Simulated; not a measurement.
# Ag2LaIn, PBE: a self-consistent calculation at fixed positions

Program: an electronic-structure code (development build), plane waves with its own PAW datasets. The cell is a known structure type with other elements put in, at an estimated volume. It was generated, and needn't be a real material.

## Input

Lengths are in Å, energies in eV and positions fractional. Keys for the starting density, mixing and convergence are left out.

```yaml
crystal:
  lattice:
    - [0.0, 3.475442, 3.475442]
    - [3.475442, 0.0, 3.475442]
    - [3.475442, 3.475442, 0.0]
  atoms:
    - { symbol: Ag, position: [0.25, 0.25, 0.25] }
    - { symbol: Ag, position: [0.75, 0.75, 0.75] }
    - { symbol: La, position: [0.5, 0.5, 0.5] }
    - { symbol: In, position: [0.0, 0.0, 0.0] }
kpoints:
  mp_grid: { grid: [5, 5, 5], shift: [0.0, 0.0, 0.0] }
magnetization:
  spin_polarized: false
scf:
  occupations: { method: fermi_dirac }
  lower_state_search: "off"
hamiltonian:
  pseudopotentials: { kind: paw }
  xc: pbe
basis:
  ecutwfc: 420
```

## Result

- Free energy: -27030.2037 eV per cell, -6757.5509 eV per atom (its zero depends on the PAW datasets)
- Energy extrapolated to zero smearing: -27030.1771 eV per cell
- Valence electrons: 62
- k-points at the start of the run: 10
- Spin: not polarised

Electrons near each atom are the smooth valence density's integral over a sphere (radii in Å: Ag 1.40, La 1.40, In 1.40). The spheres may overlap, only waves up to 11 Å⁻¹ are summed, and the values aren't ionic charges.

| Atom | Electrons |
|---|---|
| Ag 1 | 18.19 |
| Ag 2 | 18.19 |
| La 3 | 8.35 |
| In 4 | 11.53 |

Long-wave Fourier components of the smooth valence density, as its integral over the cell times exp(-iG·r), in electrons:

| h k l | d, Å | Re | Im |
|---|---|---|---|
| 0 1 0 | 4.013 | 3.36 | 0.00 |
| 1 0 0 | 4.013 | 3.36 | 0.00 |
| 0 0 1 | 4.013 | 3.36 | 0.00 |
| 1 1 1 | 4.013 | 3.36 | 0.00 |
| 0 1 1 | 3.475 | -14.3 | 0.00 |
| 1 0 1 | 3.475 | -14.3 | 0.00 |
| 1 1 0 | 3.475 | -14.3 | 0.00 |
| 1 -1 0 | 2.458 | 30.0 | 0.00 |
| 0 1 -1 | 2.458 | 30.0 | 0.00 |
| 1 0 -1 | 2.458 | 30.0 | 0.00 |
| 1 1 2 | 2.458 | 30.0 | 0.00 |
| 1 2 1 | 2.458 | 30.0 | 0.00 |
| 2 1 1 | 2.458 | 30.0 | 0.00 |
| 1 -1 1 | 2.096 | 3.36 | 0.00 |

This state isn't known to be the ground state.
